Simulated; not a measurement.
# In4Zr2, r2SCAN: a self-consistent calculation at fixed positions

Program: an electronic-structure code (development build), plane waves with its own PAW datasets. The cell is a known structure type with other elements put in, at an estimated volume. It was generated, and needn't be a real material.

## Input

Lengths are in Å, energies in eV and positions fractional. Keys for the starting density, mixing and convergence are left out.

```yaml
crystal:
  lattice:
    - [0.0, 4.377176, 0.0]
    - [7.065511, -2.188588, 0.0]
    - [0.0, 0.0, -4.518551]
  atoms:
    - { symbol: In, position: [0.0, 0.0, 0.0] }
    - { symbol: In, position: [0.176, 0.352, 0.5] }
    - { symbol: In, position: [0.824, 0.648, 0.5] }
    - { symbol: In, position: [0.5, 0.0, 0.5] }
    - { symbol: Zr, position: [0.351, 0.702, 0.0] }
    - { symbol: Zr, position: [0.649, 0.298, 0.0] }
kpoints:
  mp_grid: { grid: [4, 3, 4], shift: [0.0, 0.5, 0.0] }
magnetization:
  spin_polarized: false
scf:
  occupations: { method: fermi_dirac, width: 0.013 }
  lower_state_search: "off"
hamiltonian:
  pseudopotentials: { kind: paw }
  xc: r2scan
basis:
  ecutwfc: 500
```

## Result

- Free energy: -30839.5692 eV per cell, -5139.9282 eV per atom (its zero depends on the PAW datasets)
- Energy extrapolated to zero smearing: -30839.5672 eV per cell
- Valence electrons: 76
- k-points at the start of the run: 21
- Spin: not polarised

Electrons near each atom are the smooth valence density's integral over a sphere (radii in Å: In 1.40, Zr 1.40). The spheres may overlap, only waves up to 11 Å⁻¹ are summed, and the values aren't ionic charges.

| Atom | Electrons |
|---|---|
| In 1 | 11.58 |
| In 2 | 11.51 |
| In 3 | 11.51 |
| In 4 | 11.55 |
| Zr 5 | 9.88 |
| Zr 6 | 9.88 |

Long-wave Fourier components of the smooth valence density, as the integral over the cell of the density times exp(-iG·r), in electrons:

| h k l | d, Å | Re | Im |
|---|---|---|---|
| 0 1 0 | 7.066 | 3.14 | 0.00 |
| 0 0 1 | 4.519 | -2.92 | 0.00 |
| 1 0 0 | 4.181 | -0.95 | 0.00 |
| 1 -1 0 | 4.181 | -0.95 | 0.00 |
| 0 1 1 | 3.807 | 6.46 | 0.00 |
| 0 1 -1 | 3.807 | 6.46 | 0.00 |
| 0 2 0 | 3.533 | 0.84 | 0.00 |
| 1 1 0 | 3.206 | -4.00 | 0.00 |
| 1 -2 0 | 3.206 | -4.01 | 0.00 |
| 1 0 1 | 3.069 | 1.47 | 0.00 |
| 1 0 -1 | 3.069 | 1.47 | 0.00 |
| 1 -1 1 | 3.069 | 1.47 | 0.00 |
| 1 -1 -1 | 3.069 | 1.47 | 0.00 |
| 0 2 1 | 2.783 | -4.62 | 0.00 |

This state isn't known to be the ground state.
